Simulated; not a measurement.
# Se8Tl4Fe4, r2SCAN: a self-consistent calculation at fixed positions

Program: an electronic-structure code (development build), plane waves with its own PAW datasets. The cell is a slab in vacuum. It was generated, and needn't be a real material.

## Input

Lengths are in Å, energies in eV and positions fractional. Keys for the starting density, mixing and convergence are left out.

```yaml
crystal:
  lattice:
    - [5.677084, 0.0, 0.0]
    - [-2.972756, 5.614692, 0.0]
    - [0.0, 0.0, 28.03302787]
  atoms:
    - { symbol: Se, position: [0.589947, 0.680039, 0.31850219] }
    - { symbol: Se, position: [0.877935, 0.190078, 0.54820555] }
    - { symbol: Se, position: [0.684705, 0.829477, 0.45213688] }
    - { symbol: Se, position: [0.970947, 0.349526, 0.67919361] }
    - { symbol: Tl, position: [0.421451, 0.300932, 0.47074868] }
    - { symbol: Tl, position: [0.697741, 0.806093, 0.69678623] }
    - { symbol: Tl, position: [0.861971, 0.217763, 0.30321377] }
    - { symbol: Tl, position: [0.142072, 0.730496, 0.5301026] }
    - { symbol: Fe, position: [0.384182, 0.756859, 0.38755746] }
    - { symbol: Fe, position: [0.675866, 0.27483, 0.6154257] }
    - { symbol: Fe, position: [0.898964, 0.759092, 0.38480111] }
    - { symbol: Fe, position: [0.168555, 0.273129, 0.61245506] }
    - { symbol: Se, position: [0.294693, 0.069117, 0.36607517] }
    - { symbol: Se, position: [0.571423, 0.578979, 0.5924198] }
    - { symbol: Se, position: [0.997591, 0.456646, 0.40886448] }
    - { symbol: Se, position: [0.261743, 0.955212, 0.63579382] }
kpoints:
  mp_grid: { grid: [4, 3, 1], shift: [0.5, 0.0, 0.0] }
magnetization:
  spin_polarized: false
scf:
  occupations: { method: gaussian, width: 0.0251 }
  lower_state_search: "off"
hamiltonian:
  pseudopotentials: { kind: paw }
  xc: r2scan
efield:
  axis: 3
  dipole_correction: true
  amplitude: -0.071
basis:
  ecutwfc: 500
```

## Result

- Free energy: -107603.8118 eV per cell, -6725.2382 eV per atom (its zero depends on the PAW datasets)
- Energy extrapolated to zero smearing: -107603.8107 eV per cell
- Valence electrons: 244
- k-points at the start of the run: 6
- Spin: not polarised

Electrons near each atom are the smooth valence density's integral over a sphere (radii in Å: Se 1.40, Tl 1.40, Fe 1.40). The spheres may overlap, only waves up to 11 Å⁻¹ are summed, and the values aren't ionic charges.

| Atom | Electrons |
|---|---|
| Se 1 | 14.96 |
| Se 2 | 15.03 |
| Se 3 | 15.01 |
| Se 4 | 15.04 |
| Tl 5 | 11.16 |
| Tl 6 | 11.13 |
| Tl 7 | 11.13 |
| Tl 8 | 11.16 |
| Fe 9 | 15.85 |
| Fe 10 | 15.74 |
| Fe 11 | 15.79 |
| Fe 12 | 15.83 |
| Se 13 | 15.08 |
| Se 14 | 15.07 |
| Se 15 | 15.12 |
| Se 16 | 15.00 |

Long-wave Fourier components of the smooth valence density, as its integral over the cell times exp(-iG·r), in electrons:

| h k l | d, Å | Re | Im |
|---|---|---|---|
| 0 0 1 | 28.033 | -174 | 0.28 |
| 0 0 2 | 14.017 | 27.0 | -0.55 |
| 0 0 3 | 9.344 | 74.2 | 0.32 |
| 0 0 4 | 7.008 | -78.6 | 0.70 |
| 0 1 0 | 5.615 | -3.73 | 1.85 |
| 0 0 5 | 5.607 | 33.8 | -1.68 |
| 0 1 1 | 5.505 | 34.8 | -4.48 |
| 0 1 -1 | 5.505 | -27.3 | 1.90 |
| 0 1 2 | 5.212 | -53.4 | 5.30 |
| 0 1 -2 | 5.212 | 45.8 | -4.68 |
| 1 -1 0 | 5.115 | 1.90 | 19.9 |
| 1 -1 1 | 5.032 | -1.57 | -12.0 |
| 1 -1 -1 | 5.032 | 0.16 | -4.55 |
| 1 0 0 | 5.017 | 4.94 | 15.1 |

This state isn't known to be the ground state.
